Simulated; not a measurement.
# Br3CsPb, r2SCAN: a self-consistent calculation at fixed positions

Program: an electronic-structure code (development build), plane waves with its own PAW datasets. The cell is a known structure type with other elements put in, at an estimated volume. It was generated, and needn't be a real material.

## Input

Lengths are in Å, energies in eV and positions fractional. Keys for the starting density, mixing and convergence are left out.

```yaml
crystal:
  lattice:
    - [5.846297, 0.0, 0.0]
    - [0.0, 5.846297, 0.0]
    - [0.0, 0.0, 5.846297]
  atoms:
    - { symbol: Br, position: [0.0, 0.5, 0.5] }
    - { symbol: Br, position: [0.5, 0.0, 0.5] }
    - { symbol: Br, position: [0.5, 0.5, 0.0] }
    - { symbol: Cs, position: [0.0, 0.0, 0.0] }
    - { symbol: Pb, position: [0.5, 0.5, 0.5] }
kpoints:
  mp_grid: { grid: [3, 3, 3], shift: [0.5, 0.5, 0.5] }
magnetization:
  spin_polarized: false
scf:
  occupations: { method: fermi_dirac }
  lower_state_search: "off"
hamiltonian:
  pseudopotentials: { kind: paw }
  xc: r2scan
basis:
  ecutwfc: 500
```

## Result

- Free energy: -25992.6051 eV per cell, -5198.5210 eV per atom (its zero depends on the PAW datasets)
- Energy extrapolated to zero smearing: -25992.6051 eV per cell
- Valence electrons: 44
- k-points at the start of the run: 4
- Spin: not polarised

Electrons near each atom are the smooth valence density's integral over a sphere (radii in Å: Br 1.40, Cs 1.40, Pb 1.40). The spheres may overlap, only waves up to 11 Å⁻¹ are summed, and the values aren't ionic charges.

| Atom | Electrons |
|---|---|
| Br 1 | 6.12 |
| Br 2 | 6.12 |
| Br 3 | 6.12 |
| Cs 4 | 6.66 |
| Pb 5 | 11.85 |

Long-wave Fourier components of the smooth valence density, as its integral over the cell times exp(-iG·r), in electrons:

| h k l | d, Å | Re | Im |
|---|---|---|---|
| 0 0 1 | 5.846 | -10.6 | 0.00 |
| 0 1 0 | 5.846 | -10.6 | 0.00 |
| 1 0 0 | 5.846 | -10.6 | 0.00 |
| 0 1 1 | 4.134 | 9.87 | 0.00 |
| 0 1 -1 | 4.134 | 9.87 | 0.00 |
| 1 0 1 | 4.134 | 9.87 | 0.00 |
| 1 0 -1 | 4.134 | 9.87 | 0.00 |
| 1 1 0 | 4.134 | 9.87 | 0.00 |
| 1 -1 0 | 4.134 | 9.87 | 0.00 |
| 1 1 1 | 3.375 | 5.94 | 0.00 |
| 1 1 -1 | 3.375 | 5.94 | 0.00 |
| 1 -1 1 | 3.375 | 5.94 | 0.00 |
| 1 -1 -1 | 3.375 | 5.94 | 0.00 |
| 0 0 2 | 2.923 | 18.3 | 0.00 |

This state isn't known to be the ground state.
